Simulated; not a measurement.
# V2F6, r2SCAN +U: a self-consistent calculation at fixed positions

Program: an electronic-structure code (development build), plane waves with its own PAW datasets. The cell matches entry 1000468 of the Crystallography Open Database, at 1.035 times its volume per atom.

## Input

Lengths are in Å, energies in eV and positions fractional. Keys for the starting density, mixing and convergence are left out.

```yaml
crystal:
  lattice:
    - [2.61352584, 1.50891672, 4.53051266]
    - [-2.61352584, 1.50891672, 4.53051266]
    - [0.0, -3.01784355, 4.53051266]
  atoms:
    - { symbol: V, position: [0.0, 0.0, 0.0], spin: 2.0 }
    - { symbol: V, position: [0.5, 0.5, 0.5], spin: -2.0 }
    - { symbol: F, position: [0.6501, 0.8499, 0.25] }
    - { symbol: F, position: [0.25, 0.6501, 0.8499] }
    - { symbol: F, position: [0.8499, 0.25, 0.6501] }
    - { symbol: F, position: [0.3499, 0.1501, 0.75] }
    - { symbol: F, position: [0.75, 0.3499, 0.1501] }
    - { symbol: F, position: [0.1501, 0.75, 0.3499] }
kpoints:
  mp_grid: { grid: [4, 4, 4], shift: [0.0, 0.0, 0.0] }
magnetization:
  spin_polarized: true
scf:
  occupations: { method: fermi_dirac }
hamiltonian:
  pseudopotentials: { kind: paw }
  xc: r2scan
  hubbard:
    projectors: all-electron-ortho-atomic
    sites: [{ species: V, l: d, u_eff: 2.49 }]
basis:
  ecutwfc: 500
```

## Result

- Free energy: -10699.1444 eV per cell, -1337.3931 eV per atom (its zero depends on the PAW datasets)
- Energy extrapolated to zero smearing: -10699.1444 eV per cell
- Valence electrons: 68
- k-points at the start of the run: 14
- Spin: collinear
- Total spin moment of the cell: about 0.0 μB

Electrons near each atom are the smooth valence density's integral over a sphere (radii in Å: V 1.40, F 0.96). The spheres may overlap, only waves up to 11 Å⁻¹ are summed, and the values aren't ionic charges. The spin moments are the program's own, from other spheres that don't overlap.

| Atom | Electrons | Spin moment, μB |
|---|---|---|
| V 1 | 12.60 | 1.56 |
| V 2 | 12.60 | -1.56 |
| F 3 | 6.78 | 0.00 |
| F 4 | 6.78 | 0.00 |
| F 5 | 6.78 | 0.00 |
| F 6 | 6.78 | 0.00 |
| F 7 | 6.78 | 0.00 |
| F 8 | 6.78 | 0.00 |

Long-wave Fourier components of the smooth valence density, as its integral over the cell times exp(-iG·r), in electrons:

| h k l | d, Å | Re | Im |
|---|---|---|---|
| 0 1 1 | 3.768 | 25.9 | 0.00 |
| 1 0 1 | 3.768 | 25.9 | 0.00 |
| 1 1 0 | 3.768 | 25.9 | 0.00 |
| 1 1 2 | 2.717 | 8.80 | 0.00 |
| 1 2 1 | 2.717 | 8.80 | 0.00 |
| 2 1 1 | 2.717 | 8.80 | 0.00 |
| 0 1 -1 | 2.614 | 1.39 | 0.00 |
| 1 0 -1 | 2.614 | 1.39 | 0.00 |
| 1 -1 0 | 2.614 | 1.39 | 0.00 |
| 2 2 2 | 2.265 | -14.0 | 0.00 |
| 0 2 1 | 2.264 | 19.2 | 0.00 |
| 2 0 1 | 2.264 | -19.2 | 0.00 |
| 0 1 2 | 2.264 | -19.2 | 0.00 |
| 1 0 2 | 2.264 | 19.2 | 0.00 |

This state isn't known to be the ground state.
